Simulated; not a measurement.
# Cu2S4, r2SCAN +U: a self-consistent calculation at fixed positions

Program: an electronic-structure code (development build), plane waves with its own PAW datasets. The cell is a known structure type with other elements put in, at an estimated volume. It was generated, and needn't be a real material.

## Input

Lengths are in Å, energies in eV and positions fractional. Keys for the starting density, mixing and convergence are left out.

```yaml
crystal:
  lattice:
    - [6.73615225, 0.0, 0.0]
    - [-1.68403856, 2.91684294, 0.0]
    - [0.0, 0.0, 5.84784683]
  atoms:
    - { symbol: Cu, position: [0.0, 0.0, 0.0], spin: 1.0 }
    - { symbol: Cu, position: [0.5, 0.0, 0.0], spin: -1.0 }
    - { symbol: S, position: [0.166665, 0.66667, 0.2491] }
    - { symbol: S, position: [0.666665, 0.66667, 0.2491] }
    - { symbol: S, position: [0.333335, 0.33333, 0.7509] }
    - { symbol: S, position: [0.833335, 0.33333, 0.7509] }
kpoints:
  mp_grid: { grid: [3, 6, 3], shift: [0.5, 0.0, 0.0] }
magnetization:
  spin_polarized: true
scf:
  occupations: { method: methfessel_paxton, width: 0.0975 }
hamiltonian:
  pseudopotentials: { kind: paw }
  xc: r2scan
  hubbard:
    projectors: all-electron-ortho-atomic
    sites: [{ species: Cu, l: d, u: 5.3, j: 0.63 }]
basis:
  ecutwfc: 500
```

## Result

- Free energy: -16881.8931 eV per cell, -2813.6489 eV per atom (its zero depends on the PAW datasets)
- Energy extrapolated to zero smearing: -16881.8935 eV per cell
- Valence electrons: 62
- k-points at the start of the run: 28 (the crystal's symmetry wasn't imposed)
- Spin: collinear, with every site's spin moment under 0.01 μB

Electrons near each atom are the smooth valence density's integral over a sphere (radii in Å: Cu 1.40, S 1.32). The spheres may overlap, only waves up to 11 Å⁻¹ are summed, and the values aren't ionic charges.

| Atom | Electrons |
|---|---|
| Cu 1 | 18.67 |
| Cu 2 | 18.67 |
| S 3 | 5.07 |
| S 4 | 5.07 |
| S 5 | 5.07 |
| S 6 | 5.07 |

Long-wave Fourier components of the smooth valence density, as the integral over the cell of the density times exp(-iG·r), in electrons:

| h k l | d, Å | Re | Im |
|---|---|---|---|
| 0 0 1 | 5.848 | 35.0 | 0.00 |
| 0 0 2 | 2.924 | 19.2 | 0.00 |
| 0 1 0 | 2.917 | 23.9 | 0.00 |
| 2 -1 0 | 2.917 | 23.9 | 0.00 |
| 2 0 0 | 2.917 | 23.9 | 0.00 |
| 0 1 1 | 2.610 | 33.7 | 0.00 |
| 0 1 -1 | 2.610 | 20.5 | 0.00 |
| 2 -1 1 | 2.610 | 33.7 | 0.00 |
| 2 -1 -1 | 2.610 | 20.5 | 0.00 |
| 2 0 1 | 2.610 | 20.5 | 0.00 |
| 2 0 -1 | 2.610 | 33.7 | 0.00 |
| 0 1 2 | 2.065 | 25.2 | 0.00 |
| 0 1 -2 | 2.065 | 25.0 | 0.00 |
| 2 -1 2 | 2.065 | 25.2 | 0.00 |

This state isn't known to be the ground state.
